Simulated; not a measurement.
# Ni2Na2F6, PBE: a self-consistent calculation at fixed positions

Program: an electronic-structure code (development build), plane waves with its own PAW datasets. The cell is strained, with displaced atoms. It was generated, and needn't be a real material.

## Input

Lengths are in Å, energies in eV and positions fractional. Keys for the starting density, mixing and convergence are left out.

```yaml
crystal:
  lattice:
    - [3.087285, 0.045078, 0.049323]
    - [1.468844, -5.030092, 0.011929]
    - [-0.120381, -0.018727, -7.507381]
  atoms:
    - { symbol: Ni, position: [0.024354, 0.987557, 0.97821] }
    - { symbol: Ni, position: [0.032654, 0.002836, 0.496184] }
    - { symbol: Na, position: [0.268115, 0.464658, 0.750126] }
    - { symbol: Na, position: [0.719371, 0.515033, 0.243815] }
    - { symbol: F, position: [0.944056, 0.14453, 0.731076] }
    - { symbol: F, position: [0.067267, 0.857975, 0.256869] }
    - { symbol: F, position: [0.627912, 0.766734, 0.945947] }
    - { symbol: F, position: [0.415243, 0.242207, 0.437171] }
    - { symbol: F, position: [0.360244, 0.263392, 0.056402] }
    - { symbol: F, position: [0.661952, 0.712179, 0.568745] }
kpoints:
  mp_grid: { grid: [6, 4, 3], shift: [0.0, 0.0, 0.5] }
magnetization:
  spin_polarized: false
scf:
  occupations: { method: fermi_dirac }
  lower_state_search: "off"
hamiltonian:
  pseudopotentials: { kind: paw }
  xc: pbe
basis:
  ecutwfc: 420
```

## Result

- Free energy: -19504.9328 eV per cell, -1950.4933 eV per atom (its zero depends on the PAW datasets)
- Energy extrapolated to zero smearing: -19504.7629 eV per cell
- Valence electrons: 96
- k-points at the start of the run: 38
- Spin: not polarised

Electrons near each atom are the smooth valence density's integral over a sphere (radii in Å: Ni 1.38, Na 1.40, F 0.96). The spheres may overlap, only waves up to 11 Å⁻¹ are summed, and the values aren't ionic charges.

| Atom | Electrons |
|---|---|
| Ni 1 | 17.64 |
| Ni 2 | 17.67 |
| Na 3 | 8.38 |
| Na 4 | 8.31 |
| F 5 | 6.73 |
| F 6 | 6.70 |
| F 7 | 6.72 |
| F 8 | 6.69 |
| F 9 | 6.68 |
| F 10 | 6.67 |

Long-wave Fourier components of the smooth valence density, as the integral over the cell of the density times exp(-iG·r), in electrons:

| h k l | d, Å | Re | Im |
|---|---|---|---|
| 0 0 1 | 7.504 | -0.61 | 1.98 |
| 0 1 0 | 5.051 | 23.4 | -0.27 |
| 0 1 1 | 4.199 | 2.86 | 3.43 |
| 0 1 -1 | 4.182 | -2.63 | 0.65 |
| 0 0 2 | 3.752 | 19.9 | 2.71 |
| 0 1 2 | 3.018 | 31.6 | 7.39 |
| 0 1 -2 | 3.006 | 32.8 | -4.91 |
| 1 0 0 | 2.975 | 19.5 | -3.62 |
| 1 1 0 | 2.927 | 20.6 | -3.20 |
| 1 0 -1 | 2.796 | -4.14 | -3.68 |
| 1 1 -1 | 2.754 | 0.14 | 2.28 |
| 1 0 1 | 2.736 | 2.75 | 1.55 |
| 1 1 1 | 2.700 | -3.92 | 1.01 |
| 0 2 0 | 2.526 | 14.9 | 2.13 |

This state isn't known to be the ground state. Spin polarisation was switched off, and a magnetic state may lie much lower.
